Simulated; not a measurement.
# Rb2O6N2, RPBE: a self-consistent calculation at fixed positions

Program: an electronic-structure code (development build), plane waves with its own PAW datasets. The cell is disordered. It was generated, and needn't be a real material.

## Input

Lengths are in Å, energies in eV and positions fractional. Keys for the starting density, mixing and convergence are left out.

```yaml
crystal:
  lattice:
    - [5.377153, -1.120261, 0.402523]
    - [0.389722, 5.231629, 0.347]
    - [-1.492671, -0.725225, 5.150162]
  atoms:
    - { symbol: Rb, position: [0.040125, 0.335944, 0.198269] }
    - { symbol: Rb, position: [0.638946, 0.803503, 0.431896] }
    - { symbol: O, position: [0.432162, 0.929287, 0.896661] }
    - { symbol: O, position: [0.803718, 0.294831, 0.694737] }
    - { symbol: O, position: [0.208157, 0.654796, 0.745471] }
    - { symbol: O, position: [0.165878, 0.842631, 0.089662] }
    - { symbol: O, position: [0.226906, 0.073187, 0.666219] }
    - { symbol: O, position: [0.518066, 0.286989, 0.433454] }
    - { symbol: "N", position: [0.43895, 0.434143, 0.723104] }
    - { symbol: "N", position: [0.792187, 0.830293, 0.960472] }
kpoints:
  mp_grid: { grid: [4, 4, 4], shift: [0.0, 0.5, 0.0] }
magnetization:
  spin_polarized: false
scf:
  occupations: { method: fermi_dirac }
  lower_state_search: "off"
hamiltonian:
  pseudopotentials: { kind: paw }
  xc: rpbe
basis:
  ecutwfc: 420
```

## Result

- Free energy: -10707.3815 eV per cell, -1070.7381 eV per atom (its zero depends on the PAW datasets)
- Energy extrapolated to zero smearing: -10707.2340 eV per cell
- Valence electrons: 64
- k-points at the start of the run: 32
- Spin: not polarised

Electrons near each atom are the smooth valence density's integral over a sphere (radii in Å: Rb 1.40, O 0.95, N 1.02). The spheres may overlap, only waves up to 11 Å⁻¹ are summed, and the values aren't ionic charges.

| Atom | Electrons |
|---|---|
| Rb 1 | 7.50 |
| Rb 2 | 7.54 |
| O 3 | 5.22 |
| O 4 | 5.24 |
| O 5 | 5.26 |
| O 6 | 5.27 |
| O 7 | 5.22 |
| O 8 | 5.31 |
| N 9 | 4.18 |
| N 10 | 4.18 |

Long-wave Fourier components of the smooth valence density, as the integral over the cell of the density times exp(-iG·r), in electrons:

| h k l | d, Å | Re | Im |
|---|---|---|---|
| 1 0 0 | 5.369 | -4.08 | -5.54 |
| 0 0 1 | 5.294 | -1.30 | 9.43 |
| 0 1 0 | 5.181 | 3.89 | 1.08 |
| 1 0 -1 | 4.178 | 4.41 | 0.16 |
| 1 -1 0 | 4.029 | -4.51 | -0.54 |
| 0 1 -1 | 3.937 | 5.23 | 9.02 |
| 0 1 1 | 3.507 | 4.62 | 9.50 |
| 1 1 0 | 3.486 | 0.37 | -3.28 |
| 1 0 1 | 3.461 | 12.1 | -9.40 |
| 1 -1 -1 | 3.286 | -8.37 | 4.77 |
| 1 1 -1 | 3.220 | -0.11 | -8.25 |
| 1 -1 1 | 3.131 | -2.09 | -2.57 |
| 2 0 0 | 2.684 | -3.83 | -4.00 |
| 1 1 1 | 2.678 | -0.30 | 4.22 |

This state isn't known to be the ground state.
